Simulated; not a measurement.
# Ge6Lu6Al4, revPBE: a self-consistent calculation at fixed positions

Program: an electronic-structure code (development build), plane waves with its own PAW datasets. The cell is a known structure type with other elements put in, at an estimated volume. It was generated, and needn't be a real material.

## Input

Lengths are in Å, energies in eV and positions fractional. Keys for the starting density, mixing and convergence are left out.

```yaml
crystal:
  lattice:
    - [4.247882, 0.0, 0.0]
    - [2.123941, -5.075049, 0.0]
    - [0.0, 0.0, -13.932854]
  atoms:
    - { symbol: Ge, position: [0.848, 0.304, 0.75] }
    - { symbol: Ge, position: [0.152, 0.696, 0.25] }
    - { symbol: Lu, position: [0.41515, 0.1697, 0.88946] }
    - { symbol: Lu, position: [0.58485, 0.8303, 0.38946] }
    - { symbol: Lu, position: [0.58485, 0.8303, 0.11054] }
    - { symbol: Lu, position: [0.41515, 0.1697, 0.61054] }
    - { symbol: Al, position: [0.70089, 0.59822, 0.898] }
    - { symbol: Al, position: [0.29911, 0.40178, 0.398] }
    - { symbol: Al, position: [0.29911, 0.40178, 0.102] }
    - { symbol: Al, position: [0.70089, 0.59822, 0.602] }
    - { symbol: Ge, position: [0.122, 0.756, 0.96474] }
    - { symbol: Ge, position: [0.878, 0.244, 0.46474] }
    - { symbol: Ge, position: [0.878, 0.244, 0.03526] }
    - { symbol: Ge, position: [0.122, 0.756, 0.53526] }
    - { symbol: Lu, position: [0.14125, 0.7175, 0.75] }
    - { symbol: Lu, position: [0.85875, 0.2825, 0.25] }
kpoints:
  mp_grid: { grid: [5, 4, 2], shift: [0.5, 0.0, 0.5] }
magnetization:
  spin_polarized: false
scf:
  occupations: { method: fermi_dirac }
  lower_state_search: "off"
hamiltonian:
  pseudopotentials: { kind: paw }
  xc: revpbe
basis:
  ecutwfc: 420
```

## Result

- Free energy: -116407.2306 eV per cell, -7275.4519 eV per atom (its zero depends on the PAW datasets)
- Energy extrapolated to zero smearing: -116407.0916 eV per cell
- Valence electrons: 246
- k-points at the start of the run: 11
- Spin: not polarised

Electrons near each atom are the smooth valence density's integral over a sphere (radii in Å: Ge 1.40, Lu 1.40, Al 1.40). The spheres may overlap, only waves up to 11 Å⁻¹ are summed, and the values aren't ionic charges.

| Atom | Electrons |
|---|---|
| Ge 1 | 13.22 |
| Ge 2 | 13.22 |
| Lu 3 | 22.97 |
| Lu 4 | 22.97 |
| Lu 5 | 22.97 |
| Lu 6 | 22.97 |
| Al 7 | 2.47 |
| Al 8 | 2.47 |
| Al 9 | 2.47 |
| Al 10 | 2.47 |
| Ge 11 | 13.26 |
| Ge 12 | 13.26 |
| Ge 13 | 13.26 |
| Ge 14 | 13.26 |
| Lu 15 | 22.96 |
| Lu 16 | 22.96 |

Long-wave Fourier components of the smooth valence density, as its integral over the cell times exp(-iG·r), in electrons:

| h k l | d, Å | Re | Im |
|---|---|---|---|
| 0 0 2 | 6.966 | -6.12 | 0.00 |
| 0 1 0 | 5.075 | 20.9 | 0.00 |
| 0 1 1 | 4.769 | 15.6 | 0.00 |
| 0 1 -1 | 4.769 | -15.6 | 0.00 |
| 0 1 2 | 4.102 | 22.9 | 0.00 |
| 0 1 -2 | 4.102 | 22.9 | 0.00 |
| 1 0 0 | 3.919 | 0.32 | 0.00 |
| 1 1 0 | 3.919 | 0.33 | 0.00 |
| 1 0 1 | 3.772 | 41.5 | 0.00 |
| 1 0 -1 | 3.772 | -41.5 | 0.00 |
| 1 1 1 | 3.772 | -41.5 | 0.00 |
| 1 1 -1 | 3.772 | 41.5 | 0.00 |
| 0 0 4 | 3.483 | 12.3 | 0.00 |
| 0 1 3 | 3.426 | 45.3 | 0.00 |

This state isn't known to be the ground state.
